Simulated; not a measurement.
# Eu4Rb2Cu2S8, PBEsol: a self-consistent calculation at fixed positions

Program: an electronic-structure code (development build), plane waves with its own PAW datasets. The cell is a known structure type with other elements put in, at an estimated volume. It was generated, and needn't be a real material.

## Input

Lengths are in Å, energies in eV and positions fractional. Keys for the starting density, mixing and convergence are left out.

```yaml
crystal:
  lattice:
    - [4.08804993, 0.0, 0.0]
    - [2.04402496, -7.00039011, 0.0]
    - [0.0, 0.0, -14.10811287]
  atoms:
    - { symbol: Eu, position: [0.36584, 0.26832, 0.93801] }
    - { symbol: Eu, position: [0.63416, 0.73168, 0.43801] }
    - { symbol: Eu, position: [0.63416, 0.73168, 0.06199] }
    - { symbol: Eu, position: [0.36584, 0.26832, 0.56199] }
    - { symbol: Rb, position: [0.10763, 0.78474, 0.75] }
    - { symbol: Rb, position: [0.89237, 0.21526, 0.25] }
    - { symbol: Cu, position: [0.83481, 0.33038, 0.75] }
    - { symbol: Cu, position: [0.16519, 0.66962, 0.25] }
    - { symbol: S, position: [0.42618, 0.14764, 0.75] }
    - { symbol: S, position: [0.57382, 0.85236, 0.25] }
    - { symbol: S, position: [0.26137, 0.47726, 0.39046] }
    - { symbol: S, position: [0.73863, 0.52274, 0.89046] }
    - { symbol: S, position: [0.73863, 0.52274, 0.60954] }
    - { symbol: S, position: [0.26137, 0.47726, 0.10954] }
    - { symbol: S, position: [0.0, 0.0, 0.0] }
    - { symbol: S, position: [0.0, 0.0, 0.5] }
kpoints:
  mp_grid: { grid: [5, 3, 2], shift: [0.5, 0.0, 0.0] }
magnetization:
  spin_polarized: false
scf:
  occupations: { method: fermi_dirac }
  lower_state_search: "off"
hamiltonian:
  pseudopotentials: { kind: paw }
  xc: pbesol
basis:
  ecutwfc: 420
```

## Result

- Free energy: -61347.9657 eV per cell, -3834.2479 eV per atom (its zero depends on the PAW datasets)
- Energy extrapolated to zero smearing: -61346.2744 eV per cell
- Valence electrons: 172
- k-points at the start of the run: 16
- Spin: not polarised

Electrons near each atom are the smooth valence density's integral over a sphere (radii in Å: Eu 1.40, Rb 1.40, Cu 1.40, S 1.32). The spheres may overlap, only waves up to 11 Å⁻¹ are summed, and the values aren't ionic charges.

| Atom | Electrons |
|---|---|
| Eu 1 | 14.69 |
| Eu 2 | 14.69 |
| Eu 3 | 14.69 |
| Eu 4 | 14.69 |
| Rb 5 | 7.47 |
| Rb 6 | 7.47 |
| Cu 7 | 18.54 |
| Cu 8 | 18.54 |
| S 9 | 5.35 |
| S 10 | 5.35 |
| S 11 | 5.34 |
| S 12 | 5.34 |
| S 13 | 5.34 |
| S 14 | 5.34 |
| S 15 | 5.26 |
| S 16 | 5.26 |

Long-wave Fourier components of the smooth valence density, as its integral over the cell times exp(-iG·r), in electrons:

| h k l | d, Å | Re | Im |
|---|---|---|---|
| 0 0 2 | 7.054 | -4.54 | 0.00 |
| 0 1 0 | 7.000 | -24.9 | 0.00 |
| 0 1 1 | 6.271 | 44.8 | 0.00 |
| 0 1 -1 | 6.271 | -44.8 | 0.00 |
| 0 1 2 | 4.969 | 9.46 | 0.00 |
| 0 1 -2 | 4.969 | 9.46 | 0.00 |
| 1 1 0 | 3.924 | -6.35 | 0.00 |
| 1 0 0 | 3.924 | -6.35 | 0.00 |
| 0 1 3 | 3.904 | 17.4 | 0.00 |
| 0 1 -3 | 3.904 | -17.4 | 0.00 |
| 1 1 1 | 3.781 | 13.6 | 0.00 |
| 1 1 -1 | 3.781 | -13.6 | 0.00 |
| 1 0 1 | 3.781 | -13.6 | 0.00 |
| 1 0 -1 | 3.781 | 13.6 | 0.00 |

This state isn't known to be the ground state.
